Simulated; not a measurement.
# H6Sr2Ni2Sc2Ce2Si2, LDA: a self-consistent calculation at fixed positions

Program: an electronic-structure code (development build), plane waves with its own PAW datasets. The cell is a stack of two films. It was generated, and needn't be a real material.

## Input

Lengths are in Å, energies in eV and positions fractional. Keys for the starting density, mixing and convergence are left out.

```yaml
crystal:
  lattice:
    - [3.890418, 0.09379, 0.078996]
    - [-0.09379, -4.034388, 0.061469]
    - [0.316178, -0.24603, 15.930867]
  atoms:
    - { symbol: H, position: [0.160864, 0.152366, 0.052108] }
    - { symbol: H, position: [0.190103, 0.147484, 0.240835] }
    - { symbol: H, position: [0.162533, 0.617009, 0.160138] }
    - { symbol: H, position: [0.120644, 0.618787, 0.337866] }
    - { symbol: H, position: [0.675751, 0.180996, 0.156009] }
    - { symbol: H, position: [0.665567, 0.183494, 0.32856] }
    - { symbol: Sr, position: [0.617345, 0.64428, 0.045314] }
    - { symbol: Sr, position: [0.668913, 0.70758, 0.246396] }
    - { symbol: Ni, position: [0.141969, 0.141429, 0.151456] }
    - { symbol: Ni, position: [0.192247, 0.120828, 0.344283] }
    - { symbol: Sc, position: [0.071376, 0.571432, 0.895275] }
    - { symbol: Sc, position: [0.566227, 0.061263, 0.892841] }
    - { symbol: Ce, position: [0.059435, 0.074606, 0.517996] }
    - { symbol: Ce, position: [0.582618, 0.580578, 0.693106] }
    - { symbol: Si, position: [0.036491, 0.031327, 0.758114] }
    - { symbol: Si, position: [0.585434, 0.512084, 0.449563] }
kpoints:
  mp_grid: { grid: [5, 5, 2], shift: [0.5, 0.5, 0.5] }
magnetization:
  spin_polarized: false
scf:
  occupations: { method: methfessel_paxton, width: 0.0115 }
  lower_state_search: "off"
hamiltonian:
  pseudopotentials: { kind: paw }
  xc: lda
basis:
  ecutwfc: 420
```

## Result

- Free energy: -36719.3054 eV per cell, -2294.9566 eV per atom (its zero depends on the PAW datasets)
- Energy extrapolated to zero smearing: -36719.3055 eV per cell
- Valence electrons: 116
- k-points at the start of the run: 25
- Spin: not polarised

Electrons near each atom are the smooth valence density's integral over a sphere (radii in Å: H 0.66, Sr 1.40, Ni 1.38, Sc 1.40, Ce 1.40, Si 1.40). The spheres may overlap, only waves up to 11 Å⁻¹ are summed, and the values aren't ionic charges.

| Atom | Electrons |
|---|---|
| H 1 | 0.63 |
| H 2 | 0.76 |
| H 3 | 0.61 |
| H 4 | 0.56 |
| H 5 | 0.62 |
| H 6 | 0.59 |
| Sr 7 | 8.20 |
| Sr 8 | 8.21 |
| Ni 9 | 18.02 |
| Ni 10 | 17.59 |
| Sc 11 | 9.78 |
| Sc 12 | 9.79 |
| Ce 13 | 9.40 |
| Ce 14 | 9.35 |
| Si 15 | 3.35 |
| Si 16 | 3.12 |

Long-wave Fourier components of the smooth valence density, as its integral over the cell times exp(-iG·r), in electrons:

| h k l | d, Å | Re | Im |
|---|---|---|---|
| 0 0 1 | 15.915 | 8.88 | -18.3 |
| 0 0 2 | 7.957 | -9.13 | 6.61 |
| 0 0 3 | 5.305 | -5.13 | 3.83 |
| 0 1 0 | 4.029 | 16.1 | -12.7 |
| 0 0 4 | 3.979 | -19.2 | 5.43 |
| 0 1 1 | 3.936 | -20.3 | -11.4 |
| 1 0 0 | 3.885 | 8.96 | -16.6 |
| 0 1 -1 | 3.877 | 9.19 | 21.5 |
| 1 0 1 | 3.810 | -21.4 | -6.56 |
| 1 0 -1 | 3.739 | 13.8 | 15.3 |
| 0 1 2 | 3.642 | -0.94 | 6.16 |
| 0 1 -2 | 3.549 | -3.94 | -2.42 |
| 1 0 2 | 3.549 | 5.55 | 3.41 |
| 1 0 -2 | 3.436 | -3.92 | 4.37 |

This state isn't known to be the ground state.
